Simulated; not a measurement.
# YAuGa3, a composed functional: a self-consistent calculation at fixed positions

Program: an electronic-structure code (development build), plane waves with its own PAW datasets. The cell is a known structure type with other elements put in, then strained and with its atoms displaced. It was generated, and needn't be a real material.

## Input

Lengths are in Å, energies in eV and positions fractional. Keys for the starting density, mixing and convergence are left out.

```yaml
crystal:
  lattice:
    - [-0.087172, 4.357124, -0.136997]
    - [4.444662, -0.087172, -0.073272]
    - [2.268743, 2.303247, -5.262087]
  atoms:
    - { symbol: "Y", position: [0.129443, 0.105248, 0.734432] }
    - { symbol: Au, position: [0.518194, 0.517263, 0.952027] }
    - { symbol: Ga, position: [0.897081, 0.387201, 0.212597] }
    - { symbol: Ga, position: [0.387614, 0.897352, 0.227783] }
    - { symbol: Ga, position: [0.763301, 0.745852, 0.506612] }
kpoints:
  mp_grid: { grid: [5, 5, 4], shift: [0.5, 0.5, 0.5] }
magnetization:
  spin_polarized: false
scf:
  occupations: { method: fermi_dirac }
  lower_state_search: "off"
hamiltonian:
  pseudopotentials: { kind: paw }
  xc:
    exchange: { pbe: { weight: 1.0, kappa: 1.134, mu: 0.2407 } }
    correlation: lda
basis:
  ecutwfc: 420
```

## Result

- Free energy: -28689.4547 eV per cell, -5737.8909 eV per atom (its zero depends on the PAW datasets)
- Energy extrapolated to zero smearing: -28689.4254 eV per cell
- Valence electrons: 69
- k-points at the start of the run: 50
- Spin: not polarised

Electrons near each atom are the smooth valence density's integral over a sphere (radii in Å: Y 1.40, Au 1.40, Ga 1.40). The spheres may overlap, only waves up to 11 Å⁻¹ are summed, and the values aren't ionic charges.

| Atom | Electrons |
|---|---|
| Y 1 | 8.75 |
| Au 2 | 18.19 |
| Ga 3 | 12.19 |
| Ga 4 | 12.17 |
| Ga 5 | 12.39 |

Long-wave Fourier components of the smooth valence density, as its integral over the cell times exp(-iG·r), in electrons:

| h k l | d, Å | Re | Im |
|---|---|---|---|
| 0 0 1 | 5.147 | 7.38 | -8.81 |
| 0 1 1 | 4.131 | -11.8 | -8.68 |
| 1 0 1 | 4.102 | -10.8 | -7.59 |
| 0 1 0 | 4.025 | -8.72 | 7.30 |
| 1 0 0 | 3.915 | -8.23 | 6.59 |
| 1 -1 0 | 3.172 | 8.30 | -1.95 |
| 1 1 1 | 3.044 | 7.72 | 1.59 |
| 1 0 2 | 2.783 | -11.1 | 5.71 |
| 0 1 2 | 2.763 | -15.2 | 6.76 |
| 1 -1 1 | 2.727 | -1.23 | 26.1 |
| 1 1 2 | 2.704 | -2.64 | 26.5 |
| 1 -1 -1 | 2.675 | -2.78 | -23.6 |
| 0 1 -1 | 2.669 | -12.4 | -7.72 |
| 1 0 -1 | 2.612 | -12.0 | -6.33 |

This state isn't known to be the ground state.
